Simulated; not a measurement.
# Al2Si2Na2, a composed functional: a self-consistent calculation at fixed positions

Program: an electronic-structure code (development build), plane waves with its own PAW datasets. The cell is strained, with displaced atoms. It was generated, and needn't be a real material.

## Input

Lengths are in Å, energies in eV and positions fractional. Keys for the starting density, mixing and convergence are left out.

```yaml
crystal:
  lattice:
    - [3.971496, 0.039971, 0.036897]
    - [0.039971, 3.999601, 0.099474]
    - [0.065843, 0.177513, 7.266888]
  atoms:
    - { symbol: Al, position: [0.783044, 0.219072, 0.999492] }
    - { symbol: Al, position: [0.246363, 0.75628, 0.007696] }
    - { symbol: Si, position: [0.232283, 0.218999, 0.233933] }
    - { symbol: Si, position: [0.753738, 0.769135, 0.793016] }
    - { symbol: Na, position: [0.254879, 0.272818, 0.625784] }
    - { symbol: Na, position: [0.763748, 0.743959, 0.394776] }
kpoints:
  mp_grid: { grid: [3, 3, 2], shift: [0, 0, 0] }
magnetization:
  spin_polarized: false
scf:
  occupations: { method: fermi_dirac }
hamiltonian:
  pseudopotentials: { kind: paw }
  xc: { exchange: pbe, correlation: pbe, exx: { coeff: 0.159 } }
basis:
  ecutwfc: 420
```

## Result

The hybrid ran on the mesh above. Its free energy and density were then corrected to a 5×5×3 mesh, by adding the change that a PBE run showed between the two meshes.

- Free energy: -5321.3225 eV per cell, -886.8871 eV per atom (its zero depends on the PAW datasets)
- Valence electrons: 32
- k-points at the start of the run: 10
- Spin: not polarised

Electrons near each atom are the smooth valence density's integral over a sphere (radii in Å: Al 1.40, Si 1.40, Na 1.40). The spheres may overlap, only waves up to 11 Å⁻¹ are summed, and the values aren't ionic charges.

| Atom | Electrons |
|---|---|
| Al 1 | 2.28 |
| Al 2 | 2.26 |
| Si 3 | 3.37 |
| Si 4 | 3.48 |
| Na 5 | 8.33 |
| Na 6 | 8.34 |

Long-wave Fourier components of the smooth valence density, as the integral over the cell of the density times exp(-iG·r), in electrons:

| h k l | d, Å | Re | Im |
|---|---|---|---|
| 0 0 1 | 7.259 | -6.66 | 0.58 |
| 0 1 0 | 3.995 | -0.34 | 0.13 |
| 1 0 0 | 3.970 | 1.00 | -0.02 |
| 0 0 2 | 3.630 | 0.27 | 0.24 |
| 0 1 1 | 3.575 | 7.24 | -1.04 |
| 1 0 1 | 3.510 | 5.90 | -1.01 |
| 1 0 -1 | 3.458 | -6.16 | 0.34 |
| 0 1 -1 | 3.430 | -4.99 | 0.30 |
| 1 1 0 | 2.844 | -13.9 | 1.28 |
| 1 -1 0 | 2.789 | 13.9 | 0.07 |
| 0 1 2 | 2.755 | -13.4 | 2.44 |
| 1 0 2 | 2.703 | -13.0 | 2.39 |
| 1 1 1 | 2.692 | 8.75 | -1.60 |
| 1 0 -2 | 2.656 | 13.1 | 0.98 |

This state isn't known to be the ground state.
